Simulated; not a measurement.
# TaCr3, a composed functional: a self-consistent calculation at fixed positions

Program: an electronic-structure code (development build), plane waves with its own PAW datasets. The cell is a known structure type with other elements put in, at an estimated volume. It was generated, and needn't be a real material.

## Input

Lengths are in Å, energies in eV and positions fractional. Keys for the starting density, mixing and convergence are left out.

```yaml
crystal:
  lattice:
    - [0.0, 3.45252195, 0.0]
    - [3.45252195, 0.0, 0.0]
    - [1.72626048, 1.72626048, -3.95821208]
  atoms:
    - { symbol: Ta, position: [0.0, 0.0, 0.0] }
    - { symbol: Cr, position: [0.75, 0.25, 0.5], spin: 3.0 }
    - { symbol: Cr, position: [0.25, 0.75, 0.5], spin: 3.0 }
    - { symbol: Cr, position: [0.5, 0.5, 0.0], spin: 3.0 }
kpoints:
  mp_grid: { grid: [6, 6, 5], shift: [0, 0, 0] }
magnetization:
  spin_polarized: true
scf:
  occupations: { method: gaussian, width: 0.1573 }
hamiltonian:
  pseudopotentials: { kind: paw }
  xc: { exchange: pbe, correlation: pbe, exx: { coeff: 0.431 } }
basis:
  ecutwfc: 420
```

## Result

- Free energy: -20053.8091 eV per cell, -5013.4523 eV per atom (its zero depends on the PAW datasets)
- Energy extrapolated to zero smearing: -20053.8088 eV per cell
- Valence electrons: 55
- k-points at the start of the run: 55
- Spin: collinear
- Total spin moment of the cell: about 1.9 μB

Electrons near each atom are the smooth valence density's integral over a sphere (radii in Å: Ta 1.40, Cr 1.40). The spheres may overlap, only waves up to 11 Å⁻¹ are summed, and the values aren't ionic charges. The spin moments are the program's own, from other spheres that don't overlap.

| Atom | Electrons | Spin moment, μB |
|---|---|---|
| Ta 1 | 12.00 | -0.58 |
| Cr 2 | 14.19 | 3.12 |
| Cr 3 | 14.15 | -3.23 |
| Cr 4 | 14.37 | 2.73 |

Long-wave Fourier components of the smooth valence density, as its integral over the cell times exp(-iG·r), in electrons:

| h k l | d, Å | Re | Im |
|---|---|---|---|
| 0 0 1 | 3.958 | -2.29 | 0.00 |
| 0 1 0 | 3.165 | -2.76 | -0.03 |
| 0 1 1 | 3.165 | -2.76 | 0.03 |
| 1 0 0 | 3.165 | -2.76 | 0.03 |
| 1 0 1 | 3.165 | -2.77 | -0.03 |
| 1 1 1 | 2.441 | -3.21 | 0.00 |
| 1 -1 0 | 2.441 | -3.21 | 0.00 |
| 0 1 2 | 2.097 | -3.18 | 0.03 |
| 0 1 -1 | 2.097 | -3.18 | -0.03 |
| 1 0 2 | 2.097 | -3.18 | -0.03 |
| 1 0 -1 | 2.097 | -3.18 | 0.03 |
| 1 1 0 | 2.078 | 24.3 | 0.00 |
| 1 1 2 | 2.078 | 24.3 | 0.00 |
| 1 -1 1 | 2.078 | 24.3 | 0.00 |

This state isn't known to be the ground state.
